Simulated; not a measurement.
# Rh3BTb, PBE: a self-consistent calculation at fixed positions

Program: an electronic-structure code (development build), plane waves with its own PAW datasets. The cell is strained, with displaced atoms. It was generated, and needn't be a real material.

## Input

Lengths are in Å, energies in eV and positions fractional. Keys for the starting density, mixing and convergence are left out.

```yaml
crystal:
  lattice:
    - [4.179285, 0.078485, -0.046728]
    - [0.078485, 4.234634, 0.008821]
    - [-0.046728, 0.008821, 4.189793]
  atoms:
    - { symbol: Rh, position: [0.984407, 0.47638, 0.511857] }
    - { symbol: Rh, position: [0.508301, 0.054928, 0.508999] }
    - { symbol: Rh, position: [0.535823, 0.516754, 0.048792] }
    - { symbol: B, position: [0.534226, 0.493018, 0.469819] }
    - { symbol: Tb, position: [0.050238, 0.062501, 0.976848] }
kpoints:
  mp_grid: { grid: [4, 4, 4], shift: [0.0, 0.0, 0.0] }
magnetization:
  spin_polarized: false
scf:
  occupations: { method: fermi_dirac }
  lower_state_search: "off"
hamiltonian:
  pseudopotentials: { kind: paw }
  xc: pbe
basis:
  ecutwfc: 420
```

## Result

- Free energy: -29304.5395 eV per cell, -5860.9079 eV per atom (its zero depends on the PAW datasets)
- Energy extrapolated to zero smearing: -29304.0862 eV per cell
- Valence electrons: 73
- k-points at the start of the run: 36
- Spin: not polarised

Electrons near each atom are the smooth valence density's integral over a sphere (radii in Å: Rh 1.40, B 1.15, Tb 1.40). The spheres may overlap, only waves up to 11 Å⁻¹ are summed, and the values aren't ionic charges.

| Atom | Electrons |
|---|---|
| Rh 1 | 16.63 |
| Rh 2 | 16.58 |
| Rh 3 | 16.66 |
| B 4 | 4.14 |
| Tb 5 | 17.07 |

Long-wave Fourier components of the smooth valence density, as its integral over the cell times exp(-iG·r), in electrons:

| h k l | d, Å | Re | Im |
|---|---|---|---|
| 0 1 0 | 4.232 | -2.61 | -10.8 |
| 0 0 1 | 4.189 | -1.62 | -0.60 |
| 1 0 0 | 4.176 | -1.30 | 0.95 |
| 1 1 0 | 3.030 | 0.04 | -9.84 |
| 1 0 -1 | 2.991 | 1.12 | -8.48 |
| 0 1 1 | 2.985 | 3.61 | 6.83 |
| 0 1 -1 | 2.970 | 0.98 | -2.90 |
| 1 0 1 | 2.925 | 3.43 | 2.01 |
| 1 -1 0 | 2.919 | 2.52 | -3.29 |
| 1 1 -1 | 2.470 | 31.1 | -7.31 |
| 1 1 1 | 2.440 | 30.6 | -12.7 |
| 1 -1 -1 | 2.416 | 33.8 | 4.67 |
| 1 -1 1 | 2.374 | 32.5 | -0.42 |
| 0 2 0 | 2.116 | 26.0 | -9.77 |

This state isn't known to be the ground state.
